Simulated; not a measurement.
# Li4Pt2, a composed functional: a self-consistent calculation at fixed positions

Program: an electronic-structure code (development build), plane waves with its own PAW datasets. The cell is a known structure type with other elements put in, at an estimated volume, with no exact symmetry. It was generated, and needn't be a real material.

## Input

Lengths are in Å, energies in eV and positions fractional. Keys for the starting density, mixing and convergence are left out.

```yaml
crystal:
  lattice:
    - [4.25418755, 0.0589509, 0.05048553]
    - [-2.04412638, 3.80020011, 2.80034705]
    - [2.10795514, -3.67937764, 2.68530738]
  atoms:
    - { symbol: Li, position: [0.34623, 0.07197, 0.402018] }
    - { symbol: Li, position: [0.337692, 0.579963, 0.907795] }
    - { symbol: Li, position: [0.630606, 0.441832, 0.086197] }
    - { symbol: Li, position: [0.631133, 0.890585, 0.604416] }
    - { symbol: Pt, position: [0.031508, 0.009911, 0.975737] }
    - { symbol: Pt, position: [0.963312, 0.479618, 0.492968] }
kpoints:
  mp_grid: { grid: [5, 4, 4], shift: [0.0, 0.5, 0.0] }
magnetization:
  spin_polarized: false
scf:
  occupations: { method: fermi_dirac, width: 0.028 }
  lower_state_search: "off"
hamiltonian:
  pseudopotentials: { kind: paw }
  xc: { exchange: r2scan, correlation: pbesol }
basis:
  ecutwfc: 500
```

## Result

- Free energy: -25925.4791 eV per cell, -4320.9132 eV per atom (its zero depends on the PAW datasets)
- Energy extrapolated to zero smearing: -25925.4761 eV per cell
- Valence electrons: 48
- k-points at the start of the run: 40
- Spin: not polarised

Electrons near each atom are the smooth valence density's integral over a sphere (radii in Å: Li 1.40, Pt 1.40). The spheres may overlap, only waves up to 11 Å⁻¹ are summed, and the values aren't ionic charges.

| Atom | Electrons |
|---|---|
| Li 1 | 2.78 |
| Li 2 | 2.82 |
| Li 3 | 2.80 |
| Li 4 | 2.84 |
| Pt 5 | 16.97 |
| Pt 6 | 16.97 |

Long-wave Fourier components of the smooth valence density, as its integral over the cell times exp(-iG·r), in electrons:

| h k l | d, Å | Re | Im |
|---|---|---|---|
| 0 1 0 | 4.526 | -0.23 | -2.00 |
| 0 0 1 | 4.343 | 0.04 | 1.71 |
| 0 1 -1 | 3.765 | 22.0 | -1.72 |
| 1 0 0 | 3.746 | 20.2 | -0.04 |
| 1 -1 1 | 3.661 | 22.0 | 1.97 |
| 1 0 1 | 3.397 | 0.25 | -3.92 |
| 1 -1 0 | 3.323 | 0.37 | -2.75 |
| 0 1 1 | 2.740 | 12.9 | 2.46 |
| 1 1 0 | 2.585 | 0.10 | -6.15 |
| 1 -2 1 | 2.499 | -0.69 | 1.66 |
| 1 0 -1 | 2.485 | -0.27 | -4.61 |
| 1 -1 2 | 2.464 | 0.53 | -1.02 |
| 0 2 -1 | 2.321 | 0.96 | -3.77 |
| 0 2 0 | 2.263 | 18.7 | 1.04 |

This state isn't known to be the ground state.
